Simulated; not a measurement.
# O8B4NiH, PBE: a self-consistent calculation at fixed positions

Program: an electronic-structure code (development build), plane waves with its own PAW datasets. The cell is a crystal's, with a point defect. It was generated, and needn't be a real material.

## Input

Lengths are in Å, energies in eV and positions fractional. Keys for the starting density, mixing and convergence are left out.

```yaml
crystal:
  lattice:
    - [4.556699, 2.726038, 0.004509]
    - [4.54654, -2.709031, 0.000147]
    - [1.366947, -0.000763, -4.133175]
  atoms:
    - { symbol: O, position: [0.444563, 0.817635, 0.042951] }
    - { symbol: O, position: [0.229335, 0.534294, 0.485192] }
    - { symbol: O, position: [0.473806, 0.218249, 0.975111] }
    - { symbol: O, position: [0.793257, 0.487833, 0.535777] }
    - { symbol: B, position: [0.930704, 0.725396, 0.352764] }
    - { symbol: B, position: [0.291132, 0.060634, 0.115594] }
    - { symbol: B, position: [0.068178, 0.282609, 0.678533] }
    - { symbol: B, position: [0.697566, 0.908216, 0.892216] }
    - { symbol: Ni, position: [0.296375, 0.685677, 0.778757] }
    - { symbol: H, position: [0.622308, 0.365167, 0.225058] }
    - { symbol: O, position: [0.972145, 0.77345, 0.006049] }
    - { symbol: O, position: [0.274151, 0.027632, 0.45403] }
    - { symbol: O, position: [0.053197, 0.240104, 0.974676] }
    - { symbol: O, position: [0.771072, 0.95661, 0.564858] }
kpoints:
  mp_grid: { grid: [4, 4, 4], shift: [0.5, 0.5, 0.5] }
magnetization:
  spin_polarized: true
scf:
  occupations: { method: fermi_dirac, width: 0.0103 }
hamiltonian:
  pseudopotentials: { kind: paw }
  xc: pbe
total_charge: -1
basis:
  ecutwfc: 420
```

## Result

- Free energy: -11007.1565 eV per cell, -786.2255 eV per atom (its zero depends on the PAW datasets)
- Energy extrapolated to zero smearing: -11007.1565 eV per cell
- Valence electrons: 80
- k-points at the start of the run: 32
- Spin: collinear
- Total spin moment of the cell: about -2.0 μB

Electrons near each atom are the smooth valence density's integral over a sphere (radii in Å: O 0.95, B 1.15, Ni 1.38, H 0.66). The spheres may overlap, only waves up to 11 Å⁻¹ are summed, and the values aren't ionic charges. The spin moments are the program's own, from other spheres that don't overlap.

| Atom | Electrons | Spin moment, μB |
|---|---|---|
| O 1 | 6.20 | -0.03 |
| O 2 | 5.80 | -0.08 |
| O 3 | 5.92 | -0.04 |
| O 4 | 5.81 | -0.03 |
| B 5 | 4.40 | 0.00 |
| B 6 | 6.93 | 0.00 |
| B 7 | 5.01 | 0.00 |
| B 8 | 5.16 | 0.00 |
| Ni 9 | 18.91 | -1.38 |
| H 10 | 0.33 | -0.02 |
| O 11 | 6.19 | -0.04 |
| O 12 | 5.96 | -0.08 |
| O 13 | 6.26 | 0.00 |
| O 14 | 6.03 | 0.00 |

Long-wave Fourier components of the smooth valence density, as its integral over the cell times exp(-iG·r), in electrons:

| h k l | d, Å | Re | Im |
|---|---|---|---|
| 1 0 0 | 4.610 | -0.68 | -18.2 |
| 0 1 0 | 4.593 | 0.38 | 14.9 |
| 1 1 0 | 4.322 | 4.48 | 1.62 |
| 0 0 1 | 4.134 | 4.00 | 15.7 |
| 1 1 1 | 3.605 | -2.65 | 12.6 |
| 1 0 1 | 3.368 | 3.91 | -6.98 |
| 0 1 1 | 3.366 | -4.08 | -5.09 |
| 1 0 -1 | 2.852 | -11.5 | -3.06 |
| 0 1 -1 | 2.844 | 13.7 | 6.12 |
| 1 -1 0 | 2.717 | -10.4 | 6.15 |
| 1 1 -1 | 2.607 | 4.40 | -11.6 |
| 2 1 0 | 2.550 | -7.06 | -10.9 |
| 1 2 0 | 2.542 | -14.4 | 12.0 |
| 2 1 1 | 2.502 | 14.1 | -3.14 |

This state isn't known to be the ground state.
